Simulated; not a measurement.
# Si8Hf4, r2SCAN: a self-consistent calculation at fixed positions

Program: an electronic-structure code (development build), plane waves with its own PAW datasets. The cell is a known structure type with other elements put in, at an estimated volume. It was generated, and needn't be a real material.

## Input

Lengths are in Å, energies in eV and positions fractional. Keys for the starting density, mixing and convergence are left out.

```yaml
crystal:
  lattice:
    - [5.84021, 0.0, 0.0]
    - [0.0, 5.917463, 0.0]
    - [-0.979827, 0.0, 5.949609]
  atoms:
    - { symbol: Si, position: [0.4487, 0.7581, 0.4801] }
    - { symbol: Si, position: [0.5513, 0.2581, 0.0199] }
    - { symbol: Si, position: [0.5513, 0.2419, 0.5199] }
    - { symbol: Si, position: [0.4487, 0.7419, 0.9801] }
    - { symbol: Hf, position: [0.2755, 0.0397, 0.208] }
    - { symbol: Hf, position: [0.7245, 0.5397, 0.292] }
    - { symbol: Hf, position: [0.7245, 0.9603, 0.792] }
    - { symbol: Hf, position: [0.2755, 0.4603, 0.708] }
    - { symbol: Si, position: [0.0742, 0.3316, 0.3467] }
    - { symbol: Si, position: [0.9258, 0.8316, 0.1533] }
    - { symbol: Si, position: [0.9258, 0.6684, 0.6533] }
    - { symbol: Si, position: [0.0742, 0.1684, 0.8467] }
kpoints:
  mp_grid: { grid: [3, 3, 3], shift: [0.5, 0.0, 0.0] }
magnetization:
  spin_polarized: false
scf:
  occupations: { method: gaussian, width: 0.0161 }
  lower_state_search: "off"
hamiltonian:
  pseudopotentials: { kind: paw }
  xc: r2scan
basis:
  ecutwfc: 500
```

## Result

- Free energy: -68031.3535 eV per cell, -5669.2795 eV per atom (its zero depends on the PAW datasets)
- Energy extrapolated to zero smearing: -68031.3528 eV per cell
- Valence electrons: 136
- k-points at the start of the run: 10
- Spin: not polarised

Electrons near each atom are the smooth valence density's integral over a sphere (radii in Å: Si 1.40, Hf 1.40). The spheres may overlap, only waves up to 11 Å⁻¹ are summed, and the values aren't ionic charges.

| Atom | Electrons |
|---|---|
| Si 1 | 3.66 |
| Si 2 | 3.66 |
| Si 3 | 3.66 |
| Si 4 | 3.66 |
| Hf 5 | 24.87 |
| Hf 6 | 24.87 |
| Hf 7 | 24.87 |
| Hf 8 | 24.87 |
| Si 9 | 3.74 |
| Si 10 | 3.74 |
| Si 11 | 3.74 |
| Si 12 | 3.74 |

Long-wave Fourier components of the smooth valence density, as the integral over the cell of the density times exp(-iG·r), in electrons:

| h k l | d, Å | Re | Im |
|---|---|---|---|
| 1 0 0 | 5.763 | -15.1 | 0.00 |
| 0 1 1 | 4.196 | 23.1 | 0.00 |
| 0 1 -1 | 4.196 | 23.1 | 0.00 |
| 1 1 0 | 4.128 | -20.8 | 0.00 |
| 1 -1 0 | 4.128 | 20.8 | 0.00 |
| 1 1 -1 | 3.593 | 69.5 | 0.00 |
| 1 -1 -1 | 3.593 | 69.5 | 0.00 |
| 1 1 1 | 3.221 | -68.2 | 0.00 |
| 1 -1 1 | 3.221 | -68.2 | 0.00 |
| 0 0 2 | 2.975 | -57.5 | 0.00 |
| 0 2 0 | 2.959 | 54.4 | 0.00 |
| 2 0 0 | 2.881 | -59.3 | 0.00 |
| 1 0 -2 | 2.838 | 36.4 | 0.00 |
| 0 1 2 | 2.658 | -6.52 | 0.00 |

This state isn't known to be the ground state.
